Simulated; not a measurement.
# Be2Li2Te2, PBE with spin-orbit coupling: a self-consistent calculation at fixed positions

Program: an electronic-structure code (development build), plane waves with its own PAW datasets. The cell is a known structure type with other elements put in, then strained and with its atoms displaced. It was generated, and needn't be a real material.

## Input

Lengths are in Å, energies in eV and positions fractional. Keys for the starting density, mixing and convergence are left out.

```yaml
crystal:
  lattice:
    - [4.027803, 0.090227, 0.040642]
    - [0.090227, 3.924627, 0.167495]
    - [0.067778, 0.279328, 6.531763]
  atoms:
    - { symbol: Be, position: [0.893032, 0.021813, 0.963327] }
    - { symbol: Be, position: [0.499227, 0.452437, 0.960005] }
    - { symbol: Li, position: [0.47617, 0.071181, 0.645773] }
    - { symbol: Li, position: [0.027537, 0.520348, 0.344582] }
    - { symbol: Te, position: [0.496869, 0.98316, 0.212312] }
    - { symbol: Te, position: [0.999708, 0.517925, 0.799765] }
kpoints:
  mp_grid: { grid: [5, 5, 3], shift: [0.5, 0.0, 0.5] }
magnetization:
  noncollinear: true
  spin_orbit: true
scf:
  occupations: { method: methfessel_paxton, width: 0.0646 }
hamiltonian:
  pseudopotentials: { kind: paw_fr }
  xc: pbe
basis:
  ecutwfc: 420
```

## Result

- Free energy: -14559.4423 eV per cell, -2426.5737 eV per atom (its zero depends on the PAW datasets)
- Energy extrapolated to zero smearing: -14559.4422 eV per cell
- Valence electrons: 42
- k-points at the start of the run: 38
- Spin: spinor wavefunctions, with every site's spin moment under 0.01 μB

Electrons near each atom are the smooth valence density's integral over a sphere (radii in Å: Be 1.31, Li 1.40, Te 1.40). The spheres may overlap, only waves up to 11 Å⁻¹ are summed, and the values aren't ionic charges.

| Atom | Electrons |
|---|---|
| Be 1 | 2.37 |
| Be 2 | 2.28 |
| Li 3 | 2.68 |
| Li 4 | 2.59 |
| Te 5 | 14.32 |
| Te 6 | 14.48 |

Long-wave Fourier components of the smooth valence density, as its integral over the cell times exp(-iG·r), in electrons:

| h k l | d, Å | Re | Im |
|---|---|---|---|
| 0 0 1 | 6.513 | 7.65 | 0.37 |
| 1 0 0 | 4.024 | -0.34 | -0.24 |
| 0 1 0 | 3.911 | 0.00 | 1.37 |
| 0 1 1 | 3.486 | 0.31 | -16.6 |
| 1 0 1 | 3.451 | 0.28 | 17.7 |
| 1 0 -1 | 3.397 | 1.06 | -16.0 |
| 0 0 2 | 3.257 | -17.1 | 2.02 |
| 0 1 -1 | 3.234 | -1.58 | 16.9 |
| 1 1 0 | 2.869 | -20.4 | 1.45 |
| 1 -1 0 | 2.745 | -19.7 | -0.95 |
| 1 1 1 | 2.701 | -3.92 | 0.16 |
| 0 1 2 | 2.614 | -1.31 | -13.1 |
| 1 -1 -1 | 2.573 | -4.41 | 0.01 |
| 1 1 -1 | 2.556 | 0.05 | -0.56 |

This state isn't known to be the ground state.
